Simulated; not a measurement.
# Sr2Cd4, r2SCAN: a self-consistent calculation at fixed positions

Program: an electronic-structure code (development build), plane waves with its own PAW datasets. The cell matches entry 1524728 of the Crystallography Open Database, at 0.963 times its volume per atom.

## Input

Lengths are in Å, energies in eV and positions fractional. Keys for the starting density, mixing and convergence are left out.

```yaml
crystal:
  lattice:
    - [-2.49161701, 3.95419521, 4.17294003]
    - [2.49161701, -3.95419521, 4.17294003]
    - [2.49161701, 3.95419521, -4.17294003]
  atoms:
    - { symbol: Sr, position: [0.3, 0.05, 0.25] }
    - { symbol: Sr, position: [0.7, 0.95, 0.75] }
    - { symbol: Cd, position: [0.89, 0.335, 0.555] }
    - { symbol: Cd, position: [0.28, 0.335, 0.945] }
    - { symbol: Cd, position: [0.11, 0.665, 0.445] }
    - { symbol: Cd, position: [0.72, 0.665, 0.055] }
kpoints:
  mp_grid: { grid: [3, 4, 4], shift: [0.0, 0.0, 0.5] }
magnetization:
  spin_polarized: false
scf:
  occupations: { method: cold, width: 0.0733 }
  lower_state_search: "off"
hamiltonian:
  pseudopotentials: { kind: paw }
  xc: r2scan
basis:
  ecutwfc: 500
```

## Result

- Free energy: -40185.1978 eV per cell, -6697.5330 eV per atom (its zero depends on the PAW datasets)
- Energy extrapolated to zero smearing: -40185.1976 eV per cell
- Valence electrons: 100
- k-points at the start of the run: 24
- Spin: not polarised

Electrons near each atom are the smooth valence density's integral over a sphere (radii in Å: Sr 1.40, Cd 1.40). The spheres may overlap, only waves up to 11 Å⁻¹ are summed, and the values aren't ionic charges.

| Atom | Electrons |
|---|---|
| Sr 1 | 8.01 |
| Sr 2 | 8.01 |
| Cd 3 | 18.82 |
| Cd 4 | 18.82 |
| Cd 5 | 18.82 |
| Cd 6 | 18.82 |

Long-wave Fourier components of the smooth valence density, as its integral over the cell times exp(-iG·r), in electrons:

| h k l | d, Å | Re | Im |
|---|---|---|---|
| 0 1 -1 | 5.740 | -16.0 | 0.00 |
| 1 0 0 | 5.740 | 16.0 | 0.00 |
| 0 1 0 | 4.279 | -20.9 | 0.00 |
| 1 0 -1 | 4.279 | -20.9 | 0.00 |
| 1 1 -1 | 4.173 | -20.7 | 0.00 |
| 1 -1 1 | 3.954 | 36.5 | 0.00 |
| 0 2 -1 | 2.966 | 21.1 | 0.00 |
| 1 1 0 | 2.966 | -21.1 | 0.00 |
| 1 1 -2 | 2.966 | 21.1 | 0.00 |
| 2 0 -1 | 2.966 | -21.1 | 0.00 |
| 0 1 -2 | 2.904 | -29.0 | 0.00 |
| 1 0 1 | 2.904 | -29.0 | 0.00 |
| 1 -2 1 | 2.904 | -29.0 | 0.00 |
| 2 -1 0 | 2.904 | -29.0 | 0.00 |

This state isn't known to be the ground state.
